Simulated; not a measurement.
# Mn4P2, a composed functional: a self-consistent calculation at fixed positions

Program: an electronic-structure code (development build), plane waves with its own PAW datasets. The cell is a known structure type with other elements put in, then strained and with its atoms displaced. It was generated, and needn't be a real material.

## Input

Lengths are in Å, energies in eV and positions fractional. Keys for the starting density, mixing and convergence are left out.

```yaml
crystal:
  lattice:
    - [3.958072, 0.001806, -0.001693]
    - [0.001806, 3.78974, -0.005784]
    - [-0.002723, -0.009299, 6.291925]
  atoms:
    - { symbol: Mn, position: [0.987362, 0.999223, 0.995317] }
    - { symbol: Mn, position: [0.491981, 0.510562, 0.005507] }
    - { symbol: P, position: [0.506448, 0.99149, 0.72199] }
    - { symbol: P, position: [0.007384, 0.501129, 0.28204] }
    - { symbol: Mn, position: [0.511856, 0.990479, 0.29654] }
    - { symbol: Mn, position: [0.994061, 0.514923, 0.708921] }
kpoints:
  mp_grid: { grid: [5, 5, 3], shift: [0.0, 0.0, 0.0] }
magnetization:
  spin_polarized: false
scf:
  occupations: { method: fermi_dirac }
  lower_state_search: "off"
hamiltonian:
  pseudopotentials: { kind: paw }
  xc: { exchange: pbe, correlation: pbe }
basis:
  ecutwfc: 420
```

## Result

- Free energy: -17104.7347 eV per cell, -2850.7891 eV per atom (its zero depends on the PAW datasets)
- Energy extrapolated to zero smearing: -17104.5400 eV per cell
- Valence electrons: 70
- k-points at the start of the run: 38
- Spin: not polarised

Electrons near each atom are the smooth valence density's integral over a sphere (radii in Å: Mn 1.40, P 1.39). The spheres may overlap, only waves up to 11 Å⁻¹ are summed, and the values aren't ionic charges.

| Atom | Electrons |
|---|---|
| Mn 1 | 14.55 |
| Mn 2 | 14.54 |
| P 3 | 4.44 |
| P 4 | 4.42 |
| Mn 5 | 14.24 |
| Mn 6 | 14.26 |

Long-wave Fourier components of the smooth valence density, as its integral over the cell times exp(-iG·r), in electrons:

| h k l | d, Å | Re | Im |
|---|---|---|---|
| 0 0 1 | 6.292 | 18.4 | 0.08 |
| 1 0 0 | 3.958 | 0.00 | 1.68 |
| 0 1 0 | 3.790 | 0.05 | 2.83 |
| 1 0 -1 | 3.352 | 0.13 | -17.8 |
| 1 0 1 | 3.349 | 0.45 | 17.7 |
| 0 1 -1 | 3.251 | 0.15 | 16.5 |
| 0 1 1 | 3.242 | -0.73 | -15.9 |
| 0 0 2 | 3.146 | -0.44 | 0.61 |
| 1 1 0 | 2.739 | -2.74 | 1.43 |
| 1 -1 0 | 2.736 | -2.62 | 2.11 |
| 1 1 -1 | 2.514 | 23.9 | 0.58 |
| 1 -1 1 | 2.510 | 25.8 | 1.56 |
| 1 1 1 | 2.509 | 23.2 | 0.33 |
| 1 -1 -1 | 2.508 | 21.1 | 1.83 |

This state isn't known to be the ground state.
